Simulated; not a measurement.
# MnAuO2, a composed functional: a self-consistent calculation at fixed positions

Program: an electronic-structure code (development build), plane waves with its own PAW datasets. The cell is a known structure type with other elements put in, then strained and with its atoms displaced. It was generated, and needn't be a real material.

## Input

Lengths are in Å, energies in eV and positions fractional. Keys for the starting density, mixing and convergence are left out.

```yaml
crystal:
  lattice:
    - [3.066017, 0.018725, 0.032101]
    - [-1.516792, 2.672084, -0.013858]
    - [-1.469806, 0.889009, 5.558368]
  atoms:
    - { symbol: Mn, position: [0.038187, 0.037296, 0.985666], spin: 4.5 }
    - { symbol: Au, position: [0.43314, 0.461203, 0.483553] }
    - { symbol: O, position: [0.121049, 0.911232, 0.316686] }
    - { symbol: O, position: [0.90021, 0.117092, 0.690285] }
kpoints:
  mp_grid: { grid: [4, 4, 2], shift: [0, 0, 0] }
magnetization:
  spin_polarized: true
scf:
  occupations: { method: fermi_dirac }
hamiltonian:
  pseudopotentials: { kind: paw }
  xc:
    exchange: pbe
    correlation: pbe
    exx: { coeff: 0.358, omega: 0.223 }
basis:
  ecutwfc: 420
```

## Result

The hybrid ran on the mesh above. Its free energy and density were then corrected to a 7×7×3 mesh, by adding the change that a PBE run showed between the two meshes.

- Free energy: -18178.5200 eV per cell, -4544.6300 eV per atom (its zero depends on the PAW datasets)
- Valence electrons: 46
- k-points at the start of the run: 20
- Spin: collinear
- Total spin moment of the cell: about 2.9 μB

Electrons near each atom are the smooth valence density's integral over a sphere (radii in Å: Mn 1.40, Au 1.40, O 0.95). The spheres may overlap, only waves up to 11 Å⁻¹ are summed, and the values aren't ionic charges. The spin moments are the program's own, from other spheres that don't overlap.

| Atom | Electrons | Spin moment, μB |
|---|---|---|
| Mn 1 | 15.39 | 3.14 |
| Au 2 | 18.61 | -0.65 |
| O 3 | 5.95 | -0.32 |
| O 4 | 5.96 | -0.23 |

Long-wave Fourier components of the smooth valence density, as its integral over the cell times exp(-iG·r), in electrons:

| h k l | d, Å | Re | Im |
|---|---|---|---|
| 0 0 1 | 5.573 | -7.29 | -0.37 |
| 0 0 2 | 2.786 | 14.3 | 4.27 |
| 1 0 0 | 2.650 | 6.10 | -6.88 |
| 0 1 0 | 2.647 | 5.73 | -5.28 |
| 1 -1 -1 | 2.608 | 5.76 | -1.35 |
| 0 1 1 | 2.554 | 20.6 | 1.83 |
| 1 -1 0 | 2.537 | 20.8 | 1.73 |
| 1 0 -1 | 2.534 | 20.5 | -0.05 |
| 1 0 1 | 2.273 | 9.62 | 3.61 |
| 0 1 -1 | 2.255 | 10.4 | -1.09 |
| 1 -1 -2 | 2.219 | 10.7 | -2.19 |
| 1 -1 1 | 2.093 | -5.86 | -1.46 |
| 0 1 2 | 2.093 | -5.37 | -2.96 |
| 1 0 -2 | 2.070 | -6.58 | -4.66 |

This state isn't known to be the ground state.
